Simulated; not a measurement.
# I5Y2, a composed functional: a self-consistent calculation at fixed positions

Program: an electronic-structure code (development build), plane waves with its own PAW datasets. The cell is a crystal's, with a point defect. It was generated, and needn't be a real material.

## Input

Lengths are in Å, energies in eV and positions fractional. Keys for the starting density, mixing and convergence are left out.

```yaml
crystal:
  lattice:
    - [7.562916, -0.004869, -0.017651]
    - [-3.785674, 6.566487, 0.013004]
    - [-3.799273, 2.194937, 7.042724]
  atoms:
    - { symbol: I, position: [0.059084, 0.586762, 0.242726] }
    - { symbol: I, position: [0.769794, 0.923038, 0.250915] }
    - { symbol: I, position: [0.915813, 0.3963, 0.736318] }
    - { symbol: I, position: [0.549149, 0.73576, 0.748923] }
    - { symbol: I, position: [0.256936, 0.064429, 0.761626] }
    - { symbol: "Y", position: [0.172976, 0.810348, 0.494581] }
    - { symbol: "Y", position: [0.822372, 0.16283, 0.505511] }
kpoints:
  mp_grid: { grid: [2, 2, 2], shift: [0, 0, 0] }
magnetization:
  spin_polarized: false
scf:
  occupations: { method: fermi_dirac }
hamiltonian:
  pseudopotentials: { kind: paw }
  xc:
    exchange: pbe
    correlation: pbe
    exx: { coeff: 0.15, omega: 0.255 }
basis:
  ecutwfc: 420
```

## Result

The hybrid ran on the mesh above. Its free energy and density were then corrected to a 3×3×3 mesh, by adding the change that a PBE run showed between the two meshes.

- Free energy: -45287.1117 eV per cell, -6469.5874 eV per atom (its zero depends on the PAW datasets)
- Valence electrons: 107
- k-points at the start of the run: 8
- Spin: not polarised

Electrons near each atom are the smooth valence density's integral over a sphere (radii in Å: I 1.40, Y 1.40). The spheres may overlap, only waves up to 11 Å⁻¹ are summed, and the values aren't ionic charges.

| Atom | Electrons |
|---|---|
| I 1 | 15.16 |
| I 2 | 15.12 |
| I 3 | 15.17 |
| I 4 | 15.16 |
| I 5 | 15.09 |
| Y 6 | 8.79 |
| Y 7 | 8.71 |

Long-wave Fourier components of the smooth valence density, as its integral over the cell times exp(-iG·r), in electrons:

| h k l | d, Å | Re | Im |
|---|---|---|---|
| 0 0 1 | 7.032 | -17.9 | 15.3 |
| 1 -1 -1 | 6.270 | 3.68 | -4.66 |
| 0 1 0 | 6.265 | 8.78 | 15.3 |
| 1 0 0 | 6.249 | 21.5 | 6.56 |
| 0 1 1 | 5.576 | 8.70 | 0.01 |
| 1 0 -1 | 5.573 | -19.2 | 15.0 |
| 1 -1 0 | 5.557 | -19.3 | 11.6 |
| 1 -1 -2 | 4.119 | -2.59 | -13.0 |
| 0 1 -1 | 4.109 | -17.8 | -0.27 |
| 1 0 1 | 4.101 | 3.41 | -16.9 |
| 1 -2 -1 | 3.790 | -23.5 | -9.38 |
| 1 1 0 | 3.786 | -11.2 | -11.6 |
| 2 -1 -1 | 3.781 | -15.8 | 9.00 |
| 1 0 -2 | 3.553 | -7.95 | -2.52 |

This state isn't known to be the ground state.
